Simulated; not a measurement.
# Mg3Au3Lu3, a composed functional: a self-consistent calculation at fixed positions

Program: an electronic-structure code (development build), plane waves with its own PAW datasets. The cell is a known structure type with other elements put in, at an estimated volume. It was generated, and needn't be a real material.

## Input

Lengths are in Å, energies in eV and positions fractional. Keys for the starting density, mixing and convergence are left out.

```yaml
crystal:
  lattice:
    - [3.659436, 6.338329, 0.0]
    - [-3.659436, 6.338329, 0.0]
    - [0.0, 0.0, 3.99388]
  atoms:
    - { symbol: Mg, position: [0.754, 0.246, 0.5] }
    - { symbol: Mg, position: [0.246, 0.0, 0.5] }
    - { symbol: Mg, position: [0.0, 0.754, 0.5] }
    - { symbol: Au, position: [0.0, 0.0, 0.0] }
    - { symbol: Au, position: [0.3333, 0.3334, 0.5] }
    - { symbol: Au, position: [0.6667, 0.6666, 0.5] }
    - { symbol: Lu, position: [0.4125, 0.5875, 0.0] }
    - { symbol: Lu, position: [0.5875, 0.0, 0.0] }
    - { symbol: Lu, position: [0.0, 0.4125, 0.0] }
kpoints:
  mp_grid: { grid: [3, 3, 5], shift: [0.0, 0.0, 0.5] }
magnetization:
  spin_polarized: false
scf:
  occupations: { method: fermi_dirac }
  lower_state_search: "off"
hamiltonian:
  pseudopotentials: { kind: paw }
  xc: { exchange: { rpw86: 0.81, rpbe: 0.19 }, correlation: vwn5 }
basis:
  ecutwfc: 420
```

## Result

- Free energy: -90396.8583 eV per cell, -10044.0954 eV per atom (its zero depends on the PAW datasets)
- Energy extrapolated to zero smearing: -90396.7664 eV per cell
- Valence electrons: 162
- k-points at the start of the run: 12
- Spin: not polarised

Electrons near each atom are the smooth valence density's integral over a sphere (radii in Å: Mg 1.40, Au 1.40, Lu 1.40). The spheres may overlap, only waves up to 11 Å⁻¹ are summed, and the values aren't ionic charges.

| Atom | Electrons |
|---|---|
| Mg 1 | 9.19 |
| Mg 2 | 9.19 |
| Mg 3 | 9.19 |
| Au 4 | 18.11 |
| Au 5 | 18.06 |
| Au 6 | 18.06 |
| Lu 7 | 22.89 |
| Lu 8 | 22.89 |
| Lu 9 | 22.89 |

Long-wave Fourier components of the smooth valence density, as its integral over the cell times exp(-iG·r), in electrons:

| h k l | d, Å | Re | Im |
|---|---|---|---|
| 0 1 0 | 6.338 | -6.42 | 0.00 |
| 1 0 0 | 6.338 | -6.40 | 0.00 |
| 1 1 0 | 6.338 | -6.40 | 0.00 |
| 0 0 1 | 3.994 | 20.8 | 0.00 |
| 1 -1 0 | 3.659 | 9.78 | 21.7 |
| 1 2 0 | 3.659 | 9.78 | 21.7 |
| 2 1 0 | 3.659 | 9.78 | -21.7 |
| 0 1 1 | 3.379 | 5.10 | 0.00 |
| 0 1 -1 | 3.379 | 5.10 | 0.00 |
| 1 0 1 | 3.379 | 5.09 | 0.00 |
| 1 0 -1 | 3.379 | 5.09 | 0.00 |
| 1 1 1 | 3.379 | 5.09 | 0.00 |
| 1 1 -1 | 3.379 | 5.09 | 0.00 |
| 0 2 0 | 3.169 | 26.5 | 0.00 |

This state isn't known to be the ground state.
